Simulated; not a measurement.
# Y4As4Se4, a composed functional: a self-consistent calculation at fixed positions

Program: an electronic-structure code (development build), plane waves with its own PAW datasets. The cell is a known structure type with other elements put in, at an estimated volume. It was generated, and needn't be a real material.

## Input

Lengths are in Å, energies in eV and positions fractional. Keys for the starting density, mixing and convergence are left out.

```yaml
crystal:
  lattice:
    - [17.460364, 0.0, 0.0]
    - [0.0, 3.932546, 0.0]
    - [0.0, 0.0, 3.985498]
  atoms:
    - { symbol: "Y", position: [0.35431, 0.25, 0.23588] }
    - { symbol: "Y", position: [0.14569, 0.75, 0.73588] }
    - { symbol: "Y", position: [0.85431, 0.25, 0.26412] }
    - { symbol: "Y", position: [0.64569, 0.75, 0.76412] }
    - { symbol: As, position: [0.49875, 0.25, 0.78565] }
    - { symbol: As, position: [0.00125, 0.75, 0.28565] }
    - { symbol: As, position: [0.99875, 0.25, 0.71435] }
    - { symbol: As, position: [0.50125, 0.75, 0.21435] }
    - { symbol: Se, position: [0.18609, 0.25, 0.26366] }
    - { symbol: Se, position: [0.31391, 0.75, 0.76366] }
    - { symbol: Se, position: [0.68609, 0.25, 0.23634] }
    - { symbol: Se, position: [0.81391, 0.75, 0.73634] }
kpoints:
  mp_grid: { grid: [1, 5, 5], shift: [0.5, 0.0, 0.0] }
magnetization:
  spin_polarized: false
scf:
  occupations: { method: fermi_dirac, width: 0.0351 }
  lower_state_search: "off"
hamiltonian:
  pseudopotentials: { kind: paw }
  xc:
    exchange: { pbe: { weight: 1.0, kappa: 0.716, mu: 0.2119 } }
    correlation: pbe
basis:
  ecutwfc: 420
```

## Result

- Free energy: -56647.1447 eV per cell, -4720.5954 eV per atom (its zero depends on the PAW datasets)
- Energy extrapolated to zero smearing: -56647.1447 eV per cell
- Valence electrons: 168
- k-points at the start of the run: 9
- Spin: not polarised

Electrons near each atom are the smooth valence density's integral over a sphere (radii in Å: Y 1.40, As 1.40, Se 1.40). The spheres may overlap, only waves up to 11 Å⁻¹ are summed, and the values aren't ionic charges.

| Atom | Electrons |
|---|---|
| Y 1 | 8.81 |
| Y 2 | 8.81 |
| Y 3 | 8.81 |
| Y 4 | 8.81 |
| As 5 | 13.98 |
| As 6 | 13.98 |
| As 7 | 13.98 |
| As 8 | 13.98 |
| Se 9 | 15.18 |
| Se 10 | 15.18 |
| Se 11 | 15.18 |
| Se 12 | 15.18 |

Long-wave Fourier components of the smooth valence density, as its integral over the cell times exp(-iG·r), in electrons:

| h k l | d, Å | Re | Im |
|---|---|---|---|
| 2 0 0 | 8.730 | 4.35 | 0.00 |
| 4 0 0 | 4.365 | 21.2 | 0.00 |
| 1 0 1 | 3.886 | -13.5 | 0.00 |
| 1 0 -1 | 3.886 | -13.5 | 0.00 |
| 2 0 1 | 3.626 | -11.4 | 0.00 |
| 2 0 -1 | 3.626 | 11.4 | 0.00 |
| 2 1 0 | 3.586 | -10.1 | 0.00 |
| 2 -1 0 | 3.586 | 10.1 | 0.00 |
| 3 0 1 | 3.288 | -3.79 | 0.00 |
| 3 0 -1 | 3.288 | -3.79 | 0.00 |
| 4 0 1 | 2.943 | 31.7 | 0.00 |
| 4 0 -1 | 2.943 | -31.7 | 0.00 |
| 4 1 0 | 2.922 | 34.1 | 0.00 |
| 4 -1 0 | 2.922 | -34.1 | 0.00 |

This state isn't known to be the ground state.
